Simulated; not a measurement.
# RhS6, a composed functional: a self-consistent calculation at fixed positions

Program: an electronic-structure code (development build), plane waves with its own PAW datasets. The system is an isolated atom, molecule or cluster in a periodic box.

## Input

Lengths are in Å, energies in eV and positions fractional. Keys for the starting density, mixing and convergence are left out.

```yaml
crystal:
  lattice:
    - [12.942582, 0.0, 0.0]
    - [0.0, 12.942582, 0.0]
    - [0.0, 0.0, 12.942582]
  atoms:
    - { symbol: Rh, position: [0.5, 0.5, 0.5] }
    - { symbol: S, position: [0.672187405, 0.5, 0.5] }
    - { symbol: S, position: [0.5, 0.672187405, 0.5] }
    - { symbol: S, position: [0.327812595, 0.5, 0.5] }
    - { symbol: S, position: [0.5, 0.327812595, 0.5] }
    - { symbol: S, position: [0.5, 0.5, 0.672187405] }
    - { symbol: S, position: [0.5, 0.5, 0.327812595] }
kpoints:
  mp_grid: { grid: [1, 1, 1], shift: [0.0, 0.0, 0.0] }
magnetization:
  spin_polarized: false
scf:
  occupations: { method: gaussian, width: 0.1273 }
  lower_state_search: "off"
hamiltonian:
  pseudopotentials: { kind: paw }
  xc: { exchange: r2scan, correlation: pbe }
basis:
  ecutwfc: 500
```

## Result

- Free energy: -11838.4173 eV per cell, -1691.2025 eV per atom (its zero depends on the PAW datasets)
- Energy extrapolated to zero smearing: -11838.2718 eV per cell
- Valence electrons: 53
- k-points at the start of the run: 1
- Spin: not polarised

Electrons near each atom are the smooth valence density's integral over a sphere (radii in Å: Rh 1.40, S 1.32). The spheres may overlap, only waves up to 11 Å⁻¹ are summed, and the values aren't ionic charges.

| Atom | Electrons |
|---|---|
| Rh 1 | 17.03 |
| S 2 | 5.06 |
| S 3 | 5.06 |
| S 4 | 5.06 |
| S 5 | 5.06 |
| S 6 | 5.06 |
| S 7 | 5.06 |

Long-wave Fourier components of the smooth valence density, as its integral over the cell times exp(-iG·r), in electrons:

| h k l | d, Å | Re | Im |
|---|---|---|---|
| 0 0 1 | 12.943 | -44.7 | 0.00 |
| 0 1 0 | 12.943 | -44.7 | 0.00 |
| 1 0 0 | 12.943 | -44.7 | 0.00 |
| 0 1 1 | 9.152 | 37.1 | 0.00 |
| 0 1 -1 | 9.152 | 37.1 | 0.00 |
| 1 0 1 | 9.152 | 37.1 | 0.00 |
| 1 0 -1 | 9.152 | 37.1 | 0.00 |
| 1 1 0 | 9.152 | 37.1 | 0.00 |
| 1 -1 0 | 9.152 | 37.1 | 0.00 |
| 1 1 1 | 7.472 | -30.2 | 0.00 |
| 1 1 -1 | 7.472 | -30.2 | 0.00 |
| 1 -1 1 | 7.472 | -30.2 | 0.00 |
| 1 -1 -1 | 7.472 | -30.2 | 0.00 |
| 0 0 2 | 6.471 | 29.4 | 0.00 |

This state isn't known to be the ground state.
